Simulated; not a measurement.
# Cs2Cl6Re, a composed functional: a self-consistent calculation at fixed positions

Program: an electronic-structure code (development build), plane waves with its own PAW datasets. The cell is strained, with displaced atoms. It was generated, and needn't be a real material.

## Input

Lengths are in Å, energies in eV and positions fractional. Keys for the starting density, mixing and convergence are left out.

```yaml
crystal:
  lattice:
    - [0.266022, 5.370811, 5.134525]
    - [5.406148, 0.234686, 5.165861]
    - [5.494588, 5.490587, 0.146246]
  atoms:
    - { symbol: Cs, position: [0.261278, 0.260212, 0.241068] }
    - { symbol: Cs, position: [0.760134, 0.719741, 0.764666] }
    - { symbol: Cl, position: [0.748571, 0.225388, 0.258733] }
    - { symbol: Cl, position: [0.222809, 0.801414, 0.220308] }
    - { symbol: Cl, position: [0.247777, 0.780649, 0.744358] }
    - { symbol: Cl, position: [0.789608, 0.219783, 0.767323] }
    - { symbol: Cl, position: [0.268153, 0.224148, 0.750405] }
    - { symbol: Cl, position: [0.736952, 0.775789, 0.226741] }
    - { symbol: Re, position: [0.000387, 0.967604, 0.002753] }
kpoints:
  mp_grid: { grid: [3, 3, 3], shift: [0.0, 0.0, 0.0] }
magnetization:
  spin_polarized: false
scf:
  occupations: { method: fermi_dirac, width: 0.0608 }
  lower_state_search: "off"
hamiltonian:
  pseudopotentials: { kind: paw }
  xc: { exchange: r2scan, correlation: pbesol }
basis:
  ecutwfc: 500
```

## Result

- Free energy: -28817.2321 eV per cell, -3201.9147 eV per atom (its zero depends on the PAW datasets)
- Energy extrapolated to zero smearing: -28817.1463 eV per cell
- Valence electrons: 75
- k-points at the start of the run: 14
- Spin: not polarised

Electrons near each atom are the smooth valence density's integral over a sphere (radii in Å: Cs 1.40, Cl 1.28, Re 1.40). The spheres may overlap, only waves up to 11 Å⁻¹ are summed, and the values aren't ionic charges.

| Atom | Electrons |
|---|---|
| Cs 1 | 6.69 |
| Cs 2 | 6.68 |
| Cl 3 | 6.19 |
| Cl 4 | 6.24 |
| Cl 5 | 6.25 |
| Cl 6 | 6.26 |
| Cl 7 | 6.19 |
| Cl 8 | 6.27 |
| Re 9 | 13.29 |

Long-wave Fourier components of the smooth valence density, as the integral over the cell of the density times exp(-iG·r), in electrons:

| h k l | d, Å | Re | Im |
|---|---|---|---|
| 1 1 1 | 6.286 | 15.8 | 1.96 |
| 0 0 1 | 6.053 | 15.6 | -0.06 |
| 0 1 0 | 5.932 | 17.5 | 1.94 |
| 1 0 0 | 5.884 | 13.6 | -0.12 |
| 0 1 1 | 5.306 | 10.8 | 2.51 |
| 1 0 1 | 5.304 | 11.9 | 1.43 |
| 1 1 0 | 5.074 | 10.7 | 1.36 |
| 1 1 2 | 3.882 | 9.67 | 3.01 |
| 1 2 1 | 3.729 | 8.67 | 2.70 |
| 2 1 1 | 3.704 | 9.45 | 1.54 |
| 1 -1 0 | 3.633 | 9.38 | -3.64 |
| 0 1 -1 | 3.630 | 9.35 | 4.15 |
| 1 0 -1 | 3.608 | 8.69 | -0.34 |
| 1 2 2 | 3.283 | 5.98 | 3.37 |

This state isn't known to be the ground state.
